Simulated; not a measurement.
# Si8Li4Ca4, a composed functional: a self-consistent calculation at fixed positions

Program: an electronic-structure code (development build), plane waves with its own PAW datasets. The cell is a known structure type with other elements put in, at an estimated volume, with no exact symmetry. It was generated, and needn't be a real material.

## Input

Lengths are in Å, energies in eV and positions fractional. Keys for the starting density, mixing and convergence are left out.

```yaml
crystal:
  lattice:
    - [8.0083583, -0.04441169, 0.00228864]
    - [-0.02114862, 3.77792623, -0.00950392]
    - [0.00306535, -0.02673552, 10.77778091]
  atoms:
    - { symbol: Si, position: [0.225757, 0.240614, 0.432781] }
    - { symbol: Si, position: [0.271698, 0.747379, 0.931625] }
    - { symbol: Si, position: [0.728281, 0.242408, 0.063382] }
    - { symbol: Si, position: [0.770254, 0.739518, 0.562426] }
    - { symbol: Li, position: [0.994349, 0.259017, 0.616345] }
    - { symbol: Li, position: [0.512961, 0.744591, 0.110542] }
    - { symbol: Li, position: [0.492814, 0.240344, 0.884779] }
    - { symbol: Li, position: [0.007527, 0.757456, 0.388705] }
    - { symbol: Si, position: [0.662438, 0.243517, 0.669611] }
    - { symbol: Si, position: [0.835055, 0.725033, 0.170662] }
    - { symbol: Si, position: [0.164092, 0.262828, 0.828571] }
    - { symbol: Si, position: [0.333324, 0.748989, 0.326834] }
    - { symbol: Ca, position: [0.133592, 0.247459, 0.133444] }
    - { symbol: Ca, position: [0.366841, 0.744005, 0.643182] }
    - { symbol: Ca, position: [0.624969, 0.25542, 0.362626] }
    - { symbol: Ca, position: [0.859981, 0.748278, 0.864175] }
kpoints:
  mp_grid: { grid: [3, 5, 2], shift: [0.0, 0.0, 0.5] }
magnetization:
  spin_polarized: false
scf:
  occupations: { method: fermi_dirac }
  lower_state_search: "off"
hamiltonian:
  pseudopotentials: { kind: paw }
  xc: { exchange: pbe, correlation: lda }
basis:
  ecutwfc: 420
```

## Result

- Free energy: -13388.8160 eV per cell, -836.8010 eV per atom (its zero depends on the PAW datasets)
- Energy extrapolated to zero smearing: -13388.7376 eV per cell
- Valence electrons: 84
- k-points at the start of the run: 15
- Spin: not polarised

Electrons near each atom are the smooth valence density's integral over a sphere (radii in Å: Si 1.40, Li 1.40, Ca 1.40). The spheres may overlap, only waves up to 11 Å⁻¹ are summed, and the values aren't ionic charges.

| Atom | Electrons |
|---|---|
| Si 1 | 3.44 |
| Si 2 | 3.47 |
| Si 3 | 3.46 |
| Si 4 | 3.43 |
| Li 5 | 2.77 |
| Li 6 | 2.80 |
| Li 7 | 2.80 |
| Li 8 | 2.79 |
| Si 9 | 3.44 |
| Si 10 | 3.43 |
| Si 11 | 3.46 |
| Si 12 | 3.44 |
| Ca 13 | 8.45 |
| Ca 14 | 8.46 |
| Ca 15 | 8.46 |
| Ca 16 | 8.46 |

Long-wave Fourier components of the smooth valence density, as its integral over the cell times exp(-iG·r), in electrons:

| h k l | d, Å | Re | Im |
|---|---|---|---|
| 0 0 1 | 10.778 | 0.52 | 0.42 |
| 1 0 0 | 8.008 | -0.62 | -0.04 |
| 1 0 1 | 6.429 | 8.37 | 0.05 |
| 1 0 -1 | 6.426 | 8.43 | 0.29 |
| 0 0 2 | 5.389 | -2.02 | 0.24 |
| 1 0 2 | 4.472 | -6.64 | 0.08 |
| 1 0 -2 | 4.470 | 8.13 | 1.09 |
| 2 0 0 | 4.004 | -5.72 | -0.49 |
| 0 1 0 | 3.778 | -0.74 | -0.02 |
| 2 0 1 | 3.754 | -16.7 | -0.62 |
| 2 0 -1 | 3.753 | 14.9 | 0.88 |
| 0 0 3 | 3.593 | 0.72 | -1.00 |
| 0 1 -1 | 3.571 | 10.6 | 0.20 |
| 0 1 1 | 3.559 | -10.2 | 0.01 |

This state isn't known to be the ground state.
